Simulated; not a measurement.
# O3Sr2Cu, PBE with spin-orbit coupling: a self-consistent calculation at fixed positions

Program: an electronic-structure code (development build), plane waves with its own PAW datasets. The cell is strained, with displaced atoms. It was generated, and needn't be a real material.

## Input

Lengths are in Å, energies in eV and positions fractional. Keys for the starting density, mixing and convergence are left out.

```yaml
crystal:
  lattice:
    - [0.024259, -0.004132, 3.528072]
    - [-0.014484, -3.9325, 0.004619]
    - [6.534612, 1.991834, -1.722316]
  atoms:
    - { symbol: O, position: [0.016116, 0.988485, 0.005023] }
    - { symbol: Sr, position: [0.370457, 0.859445, 0.718526] }
    - { symbol: Sr, position: [0.66467, 0.118408, 0.305133] }
    - { symbol: Cu, position: [0.991128, 0.496505, 0.988479], spin: 1, spin_axis: [0.92753, 0.28272, -0.24447] }
    - { symbol: O, position: [0.166454, 0.676138, 0.321156] }
    - { symbol: O, position: [0.83344, 0.330271, 0.688772] }
kpoints:
  mp_grid: { grid: [5, 5, 3], shift: [0.5, 0.0, 0.0] }
magnetization:
  noncollinear: true
  spin_orbit: true
scf:
  occupations: { method: fermi_dirac, width: 0.0215 }
hamiltonian:
  pseudopotentials: { kind: paw_fr }
  xc: pbe
basis:
  ecutwfc: 420
```

## Result

- Free energy: -15422.2952 eV per cell, -2570.3825 eV per atom (its zero depends on the PAW datasets)
- Energy extrapolated to zero smearing: -15422.2933 eV per cell
- Valence electrons: 57
- k-points at the start of the run: 75
- Spin: spinor wavefunctions
- Total spin moment of the cell: about (0.1, 0.0, -0.2) μB

Electrons near each atom are the smooth valence density's integral over a sphere (radii in Å: O 0.95, Sr 1.40, Cu 1.40). The spheres may overlap, only waves up to 11 Å⁻¹ are summed, and the values aren't ionic charges. The spin moments are the program's own, under a smooth weight round each atom that overlaps its neighbours', so an atom can show some of a neighbour's spin and they needn't add up to the total.

| Atom | Electrons | Spin moment (x, y, z), μB |
|---|---|---|
| O 1 | 5.65 | 0.03, 0.00, -0.04 |
| Sr 2 | 8.14 | 0.00, 0.00, 0.00 |
| Sr 3 | 8.11 | 0.00, 0.00, 0.00 |
| Cu 4 | 18.88 | 0.07, 0.01, -0.10 |
| O 5 | 5.58 | 0.01, 0.00, -0.02 |
| O 6 | 5.62 | 0.02, 0.00, -0.03 |

Long-wave Fourier components of the smooth valence density, as its integral over the cell times exp(-iG·r), in electrons:

| h k l | d, Å | Re | Im |
|---|---|---|---|
| 0 0 1 | 6.539 | 14.4 | 1.54 |
| 0 1 -1 | 3.773 | -11.0 | 2.12 |
| 0 1 0 | 3.758 | -7.33 | 0.69 |
| 1 0 0 | 3.418 | 18.6 | 1.07 |
| 1 0 -1 | 3.394 | 19.3 | -0.17 |
| 0 0 2 | 3.269 | 4.31 | 3.61 |
| 0 1 -2 | 2.931 | -9.63 | 0.84 |
| 0 1 1 | 2.909 | -8.82 | -1.59 |
| 1 0 1 | 2.761 | 17.2 | 0.05 |
| 1 0 -2 | 2.724 | 17.4 | -1.62 |
| 1 1 -1 | 2.629 | -25.4 | -0.42 |
| 1 -1 0 | 2.623 | -25.4 | 0.05 |
| 1 -1 1 | 2.447 | -3.83 | -2.86 |
| 1 1 0 | 2.444 | -3.86 | -1.27 |

This state isn't known to be the ground state.
